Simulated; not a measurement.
# As6Cr3, r2SCAN: a self-consistent calculation at fixed positions

Program: an electronic-structure code (development build), plane waves with its own PAW datasets. The cell is a known structure type with other elements put in, then strained and with its atoms displaced. It was generated, and needn't be a real material.

## Input

Lengths are in Å, energies in eV and positions fractional. Keys for the starting density, mixing and convergence are left out.

```yaml
crystal:
  lattice:
    - [2.304363, 3.903408, 0.024483]
    - [-2.360615, 3.935885, -0.082873]
    - [0.15438, -0.048478, 6.73358]
  atoms:
    - { symbol: As, position: [0.148595, 0.178889, 0.966577] }
    - { symbol: As, position: [0.78483, 0.366266, 0.622512] }
    - { symbol: As, position: [0.625752, 0.206393, 0.347263] }
    - { symbol: As, position: [0.798174, 0.803485, 0.97389] }
    - { symbol: As, position: [0.155574, 0.645035, 0.692587] }
    - { symbol: As, position: [0.262269, 0.884074, 0.359415] }
    - { symbol: Cr, position: [0.533902, 0.497597, 0.043482] }
    - { symbol: Cr, position: [0.49827, 0.00198, 0.683107] }
    - { symbol: Cr, position: [0.906644, 0.547456, 0.312506] }
kpoints:
  mp_grid: { grid: [5, 5, 3], shift: [0.5, 0.0, 0.5] }
magnetization:
  spin_polarized: false
scf:
  occupations: { method: fermi_dirac }
  lower_state_search: "off"
hamiltonian:
  pseudopotentials: { kind: paw }
  xc: r2scan
basis:
  ecutwfc: 500
```

## Result

- Free energy: -39328.1517 eV per cell, -4369.7946 eV per atom (its zero depends on the PAW datasets)
- Energy extrapolated to zero smearing: -39327.9989 eV per cell
- Valence electrons: 132
- k-points at the start of the run: 38
- Spin: not polarised

Electrons near each atom are the smooth valence density's integral over a sphere (radii in Å: As 1.40, Cr 1.40). The spheres may overlap, only waves up to 11 Å⁻¹ are summed, and the values aren't ionic charges.

| Atom | Electrons |
|---|---|
| As 1 | 14.45 |
| As 2 | 14.67 |
| As 3 | 14.68 |
| As 4 | 14.70 |
| As 5 | 14.49 |
| As 6 | 14.40 |
| Cr 7 | 13.71 |
| Cr 8 | 13.87 |
| Cr 9 | 13.70 |

Long-wave Fourier components of the smooth valence density, as its integral over the cell times exp(-iG·r), in electrons:

| h k l | d, Å | Re | Im |
|---|---|---|---|
| 0 0 1 | 6.728 | -2.07 | 1.99 |
| 0 1 0 | 4.030 | -4.67 | 0.47 |
| 1 0 0 | 3.982 | -2.19 | 8.50 |
| 1 1 0 | 3.919 | -2.30 | -6.22 |
| 0 1 -1 | 3.531 | 0.79 | 0.73 |
| 1 0 1 | 3.476 | 7.03 | 1.38 |
| 1 1 -1 | 3.408 | -4.28 | 6.31 |
| 0 1 1 | 3.388 | -3.52 | 6.22 |
| 1 0 -1 | 3.380 | -3.14 | -1.91 |
| 1 1 1 | 3.366 | -13.7 | -8.45 |
| 0 0 2 | 3.364 | 1.16 | 4.94 |
| 0 1 -2 | 2.644 | 2.13 | -18.8 |
| 1 0 2 | 2.611 | 4.19 | 12.0 |
| 1 1 -2 | 2.571 | 2.75 | -4.49 |

This state isn't known to be the ground state.
